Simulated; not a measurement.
# Be2F6, PBE: a self-consistent calculation at fixed positions

Program: an electronic-structure code (development build), plane waves with its own PAW datasets. The cell is a crystal's, with a point defect. It was generated, and needn't be a real material.

## Input

Lengths are in Å, energies in eV and positions fractional. Keys for the starting density, mixing and convergence are left out.

```yaml
crystal:
  lattice:
    - [2.526113, 4.36043, 0.042349]
    - [-2.476133, 4.331574, 0.008731]
    - [0.036911, 0.03238, 5.475128]
  atoms:
    - { symbol: Be, position: [0.489981, 0.003224, 0.324955] }
    - { symbol: Be, position: [0.997641, 0.51369, 0.672099] }
    - { symbol: F, position: [0.22885, 0.212202, 0.499881] }
    - { symbol: F, position: [0.796295, 0.414515, 0.827006] }
    - { symbol: F, position: [0.577438, 0.210056, 0.175721] }
    - { symbol: F, position: [0.766024, 0.805391, 0.478028] }
    - { symbol: F, position: [0.205811, 0.571061, 0.858207] }
    - { symbol: F, position: [0.414674, 0.789277, 0.154852] }
kpoints:
  mp_grid: { grid: [4, 4, 4], shift: [0.5, 0.5, 0.5] }
magnetization:
  spin_polarized: false
scf:
  occupations: { method: fermi_dirac }
  lower_state_search: "off"
hamiltonian:
  pseudopotentials: { kind: paw }
  xc: pbe
basis:
  ecutwfc: 420
```

## Result

- Free energy: -5035.7595 eV per cell, -629.4699 eV per atom (its zero depends on the PAW datasets)
- Energy extrapolated to zero smearing: -5035.5623 eV per cell
- Valence electrons: 46
- k-points at the start of the run: 32
- Spin: not polarised

Electrons near each atom are the smooth valence density's integral over a sphere (radii in Å: Be 1.31, F 0.96). The spheres may overlap, only waves up to 11 Å⁻¹ are summed, and the values aren't ionic charges.

| Atom | Electrons |
|---|---|
| Be 1 | 5.94 |
| Be 2 | 4.30 |
| F 3 | 6.77 |
| F 4 | 6.55 |
| F 5 | 6.55 |
| F 6 | 6.76 |
| F 7 | 6.54 |
| F 8 | 6.53 |

Long-wave Fourier components of the smooth valence density, as its integral over the cell times exp(-iG·r), in electrons:

| h k l | d, Å | Re | Im |
|---|---|---|---|
| 0 0 1 | 5.474 | -0.31 | -1.31 |
| 1 0 0 | 4.357 | -5.91 | -0.30 |
| 1 1 0 | 4.346 | -7.41 | 0.65 |
| 0 1 0 | 4.314 | -4.21 | -0.67 |
| 1 0 1 | 3.438 | -4.45 | 11.0 |
| 1 1 1 | 3.423 | 15.2 | 0.19 |
| 0 1 -1 | 3.398 | -8.47 | 13.1 |
| 1 1 -1 | 3.384 | 12.6 | -0.21 |
| 1 0 -1 | 3.380 | -4.74 | -13.5 |
| 0 1 1 | 3.379 | -6.42 | -11.0 |
| 0 0 2 | 2.737 | 0.81 | 1.83 |
| 2 1 0 | 2.519 | -1.92 | 0.10 |
| 1 -1 0 | 2.501 | -4.32 | 0.84 |
| 1 2 0 | 2.495 | -2.79 | 0.34 |

This state isn't known to be the ground state.
